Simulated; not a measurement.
# Cu2Cl2O2, LDA with spin-orbit coupling: a self-consistent calculation at fixed positions

Program: an electronic-structure code (development build), plane waves with its own PAW datasets. The cell is a known structure type with other elements put in, at an estimated volume. It was generated, and needn't be a real material.

## Input

Lengths are in Å, energies in eV and positions fractional. Keys for the starting density, mixing and convergence are left out.

```yaml
crystal:
  lattice:
    - [3.79209777, 0.0, 0.0]
    - [0.0, 7.94233766, 0.0]
    - [0.0, 0.0, 3.31256814]
  atoms:
    - { symbol: Cu, position: [0.25, 0.11568, 0.75], spin: 1, spin_axis: [0.0, 0.0, 1.0] }
    - { symbol: Cu, position: [0.75, 0.88432, 0.25], spin: 1, spin_axis: [0.0, 0.0, 1.0] }
    - { symbol: Cl, position: [0.25, 0.33003, 0.25] }
    - { symbol: Cl, position: [0.75, 0.66997, 0.75] }
    - { symbol: O, position: [0.25, 0.95168, 0.25] }
    - { symbol: O, position: [0.75, 0.04832, 0.75] }
kpoints:
  mp_grid: { grid: [5, 3, 5], shift: [0.0, 0.0, 0.0] }
magnetization:
  noncollinear: true
  spin_orbit: true
scf:
  occupations: { method: fermi_dirac }
hamiltonian:
  pseudopotentials: { kind: paw_fr }
  xc: lda
basis:
  ecutwfc: 420
```

## Result

- Free energy: -16307.5033 eV per cell, -2717.9172 eV per atom (its zero depends on the PAW datasets)
- Energy extrapolated to zero smearing: -16307.4200 eV per cell
- Valence electrons: 64
- k-points at the start of the run: 18
- Spin: spinor wavefunctions, with every site's spin moment under 0.01 μB

Electrons near each atom are the smooth valence density's integral over a sphere (radii in Å: Cu 1.40, Cl 1.28, O 0.95). The spheres may overlap, only waves up to 11 Å⁻¹ are summed, and the values aren't ionic charges.

| Atom | Electrons |
|---|---|
| Cu 1 | 18.85 |
| Cu 2 | 18.85 |
| Cl 3 | 6.08 |
| Cl 4 | 6.08 |
| O 5 | 5.51 |
| O 6 | 5.51 |

Long-wave Fourier components of the smooth valence density, as its integral over the cell times exp(-iG·r), in electrons:

| h k l | d, Å | Re | Im |
|---|---|---|---|
| 0 1 0 | 7.942 | 31.8 | 0.00 |
| 0 2 0 | 3.971 | 6.88 | 0.00 |
| 1 1 0 | 3.422 | -24.4 | 0.00 |
| 1 -1 0 | 3.422 | 24.4 | 0.00 |
| 0 1 1 | 3.057 | 15.7 | 0.00 |
| 0 1 -1 | 3.057 | -15.7 | 0.00 |
| 1 2 0 | 2.743 | -17.8 | 0.00 |
| 1 -2 0 | 2.743 | 17.8 | 0.00 |
| 0 3 0 | 2.647 | -5.00 | 0.00 |
| 0 2 1 | 2.544 | 35.1 | 0.00 |
| 0 2 -1 | 2.544 | -35.1 | 0.00 |
| 1 0 1 | 2.495 | 13.7 | 0.00 |
| 1 0 -1 | 2.495 | -13.7 | 0.00 |
| 1 1 1 | 2.380 | 14.3 | 0.00 |

This state isn't known to be the ground state.
